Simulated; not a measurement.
# Na2O2Hg, a composed functional: a self-consistent calculation at fixed positions

Program: an electronic-structure code (development build), plane waves with its own PAW datasets. The cell is strained, with displaced atoms. It was generated, and needn't be a real material.

## Input

Lengths are in Å, energies in eV and positions fractional. Keys for the starting density, mixing and convergence are left out.

```yaml
crystal:
  lattice:
    - [0.006542, 3.372104, 0.041865]
    - [3.379776, 0.006542, 0.069412]
    - [1.557988, 1.607797, -6.256289]
  atoms:
    - { symbol: Na, position: [0.297702, 0.34485, 0.369224] }
    - { symbol: Na, position: [0.651696, 0.658267, 0.658989] }
    - { symbol: O, position: [0.130558, 0.146183, 0.714453] }
    - { symbol: O, position: [0.851627, 0.867861, 0.295615] }
    - { symbol: Hg, position: [0.007159, 0.994281, 0.001564] }
kpoints:
  mp_grid: { grid: [6, 6, 3], shift: [0.5, 0.5, 0.0] }
magnetization:
  spin_polarized: false
scf:
  occupations: { method: fermi_dirac }
  lower_state_search: "off"
hamiltonian:
  pseudopotentials: { kind: paw }
  xc: { exchange: r2scan, correlation: pbe }
basis:
  ecutwfc: 500
```

## Result

- Free energy: -17940.7383 eV per cell, -3588.1477 eV per atom (its zero depends on the PAW datasets)
- Energy extrapolated to zero smearing: -17940.7383 eV per cell
- Valence electrons: 50
- k-points at the start of the run: 54
- Spin: not polarised

Electrons near each atom are the smooth valence density's integral over a sphere (radii in Å: Na 1.40, O 0.95, Hg 1.40). The spheres may overlap, only waves up to 11 Å⁻¹ are summed, and the values aren't ionic charges.

| Atom | Electrons |
|---|---|
| Na 1 | 8.47 |
| Na 2 | 8.44 |
| O 3 | 5.83 |
| O 4 | 5.77 |
| Hg 5 | 19.37 |

Long-wave Fourier components of the smooth valence density, as the integral over the cell of the density times exp(-iG·r), in electrons:

| h k l | d, Å | Re | Im |
|---|---|---|---|
| 0 0 1 | 6.306 | 4.67 | 0.79 |
| 0 1 0 | 3.297 | 11.9 | 0.28 |
| 1 0 0 | 3.278 | 13.4 | -1.24 |
| 1 0 1 | 3.237 | 12.8 | -1.01 |
| 0 1 1 | 3.229 | 14.4 | 0.37 |
| 0 0 2 | 3.153 | 1.32 | 0.87 |
| 0 1 -1 | 2.689 | 16.3 | 1.62 |
| 1 0 -1 | 2.663 | 15.7 | 1.98 |
| 1 0 2 | 2.598 | 15.5 | -0.88 |
| 0 1 2 | 2.581 | 14.9 | -1.19 |
| 1 1 1 | 2.390 | 29.2 | 0.38 |
| 1 -1 0 | 2.382 | 28.9 | 1.93 |
| 1 1 0 | 2.271 | 2.19 | -0.98 |
| 1 -1 1 | 2.237 | 1.44 | -1.40 |

This state isn't known to be the ground state.
